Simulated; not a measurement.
# Sc2Rh2, r2SCAN: a self-consistent calculation at fixed positions

Program: an electronic-structure code (development build), plane waves with its own PAW datasets. The cell is a known structure type with other elements put in, at an estimated volume. It was generated, and needn't be a real material.

## Input

Lengths are in Å, energies in eV and positions fractional. Keys for the starting density, mixing and convergence are left out.

```yaml
crystal:
  lattice:
    - [3.927585, 0.0, 0.0]
    - [1.963792, -4.850895, 0.0]
    - [0.0, 0.0, -3.543263]
  atoms:
    - { symbol: Sc, position: [0.1401, 0.7198, 0.75] }
    - { symbol: Sc, position: [0.8599, 0.2802, 0.25] }
    - { symbol: Rh, position: [0.4326, 0.1348, 0.75] }
    - { symbol: Rh, position: [0.5674, 0.8652, 0.25] }
kpoints:
  mp_grid: { grid: [5, 4, 5], shift: [0.5, 0.0, 0.5] }
magnetization:
  spin_polarized: false
scf:
  occupations: { method: fermi_dirac, width: 0.0354 }
  lower_state_search: "off"
hamiltonian:
  pseudopotentials: { kind: paw }
  xc: r2scan
basis:
  ecutwfc: 500
```

## Result

- Free energy: -17112.9992 eV per cell, -4278.2498 eV per atom (its zero depends on the PAW datasets)
- Energy extrapolated to zero smearing: -17112.9938 eV per cell
- Valence electrons: 56
- k-points at the start of the run: 33
- Spin: not polarised

Electrons near each atom are the smooth valence density's integral over a sphere (radii in Å: Sc 1.40, Rh 1.40). The spheres may overlap, only waves up to 11 Å⁻¹ are summed, and the values aren't ionic charges.

| Atom | Electrons |
|---|---|
| Sc 1 | 9.67 |
| Sc 2 | 9.67 |
| Rh 3 | 17.07 |
| Rh 4 | 17.07 |

Long-wave Fourier components of the smooth valence density, as the integral over the cell of the density times exp(-iG·r), in electrons:

| h k l | d, Å | Re | Im |
|---|---|---|---|
| 0 1 0 | 4.851 | 15.4 | 0.00 |
| 1 0 0 | 3.641 | -13.2 | 0.00 |
| 1 1 0 | 3.641 | -13.2 | 0.00 |
| 0 1 1 | 2.861 | 3.60 | 0.00 |
| 0 1 -1 | 2.861 | -3.60 | 0.00 |
| 1 0 1 | 2.539 | 15.8 | 0.00 |
| 1 0 -1 | 2.539 | -15.8 | 0.00 |
| 1 1 1 | 2.539 | -15.8 | 0.00 |
| 1 1 -1 | 2.539 | 15.8 | 0.00 |
| 1 2 0 | 2.497 | -14.5 | 0.00 |
| 1 -1 0 | 2.497 | -14.5 | 0.00 |
| 0 2 0 | 2.425 | -11.7 | 0.00 |
| 1 -1 1 | 2.041 | 17.1 | 0.00 |
| 1 -1 -1 | 2.041 | -17.1 | 0.00 |

This state isn't known to be the ground state.
